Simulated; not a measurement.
# Mn2Sb2, PBE: a self-consistent calculation at fixed positions

Program: an electronic-structure code (development build), plane waves with its own PAW datasets. The cell is a known structure type with other elements put in, at an estimated volume. It was generated, and needn't be a real material.

## Input

Lengths are in Å, energies in eV and positions fractional. Keys for the starting density, mixing and convergence are left out.

```yaml
crystal:
  lattice:
    - [2.7948379, 2.7948379, 0.0]
    - [-2.7948379, 2.7948379, 0.0]
    - [0.0, 0.0, 5.58967579]
  atoms:
    - { symbol: Mn, position: [0.0, 0.0, 0.0], spin: 4.0 }
    - { symbol: Mn, position: [0.5, 0.5, 0.5], spin: 4.0 }
    - { symbol: Sb, position: [0.0, 0.0, 0.5] }
    - { symbol: Sb, position: [0.5, 0.5, 0.0] }
kpoints:
  mp_grid: { grid: [5, 5, 3], shift: [0.0, 0.0, 0.0] }
magnetization:
  spin_polarized: true
scf:
  occupations: { method: fermi_dirac }
hamiltonian:
  pseudopotentials: { kind: paw }
  xc: pbe
basis:
  ecutwfc: 420
```

## Result

- Free energy: -20766.0694 eV per cell, -5191.5173 eV per atom (its zero depends on the PAW datasets)
- Energy extrapolated to zero smearing: -20766.0375 eV per cell
- Valence electrons: 60
- k-points at the start of the run: 12
- Spin: collinear
- Total spin moment of the cell: about 7.5 μB

Electrons near each atom are the smooth valence density's integral over a sphere (radii in Å: Mn 1.40, Sb 1.40). The spheres may overlap, only waves up to 11 Å⁻¹ are summed, and the values aren't ionic charges. The spin moments are the program's own, from other spheres that don't overlap.

| Atom | Electrons | Spin moment, μB |
|---|---|---|
| Mn 1 | 14.11 | 3.76 |
| Mn 2 | 14.11 | 3.76 |
| Sb 3 | 13.19 | -0.11 |
| Sb 4 | 13.19 | -0.11 |

Long-wave Fourier components of the smooth valence density, as its integral over the cell times exp(-iG·r), in electrons:

| h k l | d, Å | Re | Im |
|---|---|---|---|
| 0 1 1 | 3.227 | 2.74 | 0.00 |
| 0 1 -1 | 3.227 | 2.74 | 0.00 |
| 1 0 1 | 3.227 | 2.74 | 0.00 |
| 1 0 -1 | 3.227 | 2.74 | 0.00 |
| 1 1 0 | 2.795 | 36.4 | 0.00 |
| 1 -1 0 | 2.795 | 36.4 | 0.00 |
| 0 0 2 | 2.795 | 36.4 | 0.00 |
| 0 2 0 | 1.976 | 26.4 | 0.00 |
| 2 0 0 | 1.976 | 26.4 | 0.00 |
| 1 1 2 | 1.976 | 26.4 | 0.00 |
| 1 1 -2 | 1.976 | 26.4 | 0.00 |
| 1 -1 2 | 1.976 | 26.4 | 0.00 |
| 1 -1 -2 | 1.976 | 26.4 | 0.00 |
| 1 2 1 | 1.685 | 3.12 | 0.00 |

This state isn't known to be the ground state.
